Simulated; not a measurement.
# I6Y2, a composed functional: a self-consistent calculation at fixed positions

Program: an electronic-structure code (development build), plane waves with its own PAW datasets. The cell matches entry 2206574 of the Crystallography Open Database, at 0.979 times its volume per atom.

## Input

Lengths are in Å, energies in eV and positions fractional. Keys for the starting density, mixing and convergence are left out.

```yaml
crystal:
  lattice:
    - [7.432327, 0.0, 0.0]
    - [-3.716164, 6.436591, 0.0]
    - [-3.716164, 2.14553, 6.909729]
  atoms:
    - { symbol: I, position: [0.07123, 0.58246, 0.24936] }
    - { symbol: I, position: [0.41754, 0.23941, 0.24936] }
    - { symbol: I, position: [0.76059, 0.92877, 0.24936] }
    - { symbol: I, position: [0.92877, 0.41754, 0.75064] }
    - { symbol: I, position: [0.58246, 0.76059, 0.75064] }
    - { symbol: I, position: [0.23941, 0.07123, 0.75064] }
    - { symbol: "Y", position: [0.16627, 0.83373, 0.49881] }
    - { symbol: "Y", position: [0.83373, 0.16627, 0.50119] }
kpoints:
  mp_grid: { grid: [2, 2, 2], shift: [0, 0, 0] }
magnetization:
  spin_polarized: false
scf:
  occupations: { method: fermi_dirac }
hamiltonian:
  pseudopotentials: { kind: paw }
  xc: { preset: r2scan0, exx: 0.373 }
basis:
  ecutwfc: 500
```

## Result

The hybrid ran on the mesh above. Its free energy and density were then corrected to a 3×3×3 mesh, by adding the change that an r2SCAN run showed between the two meshes.

- Free energy: -52901.6461 eV per cell, -6612.7058 eV per atom (its zero depends on the PAW datasets)
- Valence electrons: 124
- k-points at the start of the run: 4
- Spin: not polarised

Electrons near each atom are the smooth valence density's integral over a sphere (radii in Å: I 1.40, Y 1.40). The spheres may overlap, only waves up to 11 Å⁻¹ are summed, and the values aren't ionic charges.

| Atom | Electrons |
|---|---|
| I 1 | 15.17 |
| I 2 | 15.17 |
| I 3 | 15.17 |
| I 4 | 15.17 |
| I 5 | 15.17 |
| I 6 | 15.17 |
| Y 7 | 8.70 |
| Y 8 | 8.70 |

Long-wave Fourier components of the smooth valence density, as its integral over the cell times exp(-iG·r), in electrons:

| h k l | d, Å | Re | Im |
|---|---|---|---|
| 0 0 1 | 6.910 | -17.7 | 0.00 |
| 0 1 0 | 6.147 | 11.6 | 0.00 |
| 1 0 0 | 6.147 | 11.6 | 0.00 |
| 1 -1 -1 | 6.147 | 11.6 | 0.00 |
| 0 1 1 | 5.468 | -10.0 | 0.00 |
| 1 -1 0 | 5.468 | -10.0 | 0.00 |
| 1 0 -1 | 5.468 | -10.0 | 0.00 |
| 0 1 -1 | 4.037 | -5.05 | 0.00 |
| 1 0 1 | 4.037 | -5.05 | 0.00 |
| 1 -1 -2 | 4.037 | -5.05 | 0.00 |
| 1 1 0 | 3.716 | -22.9 | 0.00 |
| 1 -2 -1 | 3.716 | -22.9 | 0.00 |
| 2 -1 -1 | 3.716 | -22.9 | 0.00 |
| 0 1 2 | 3.485 | 3.52 | 0.00 |

This state isn't known to be the ground state.
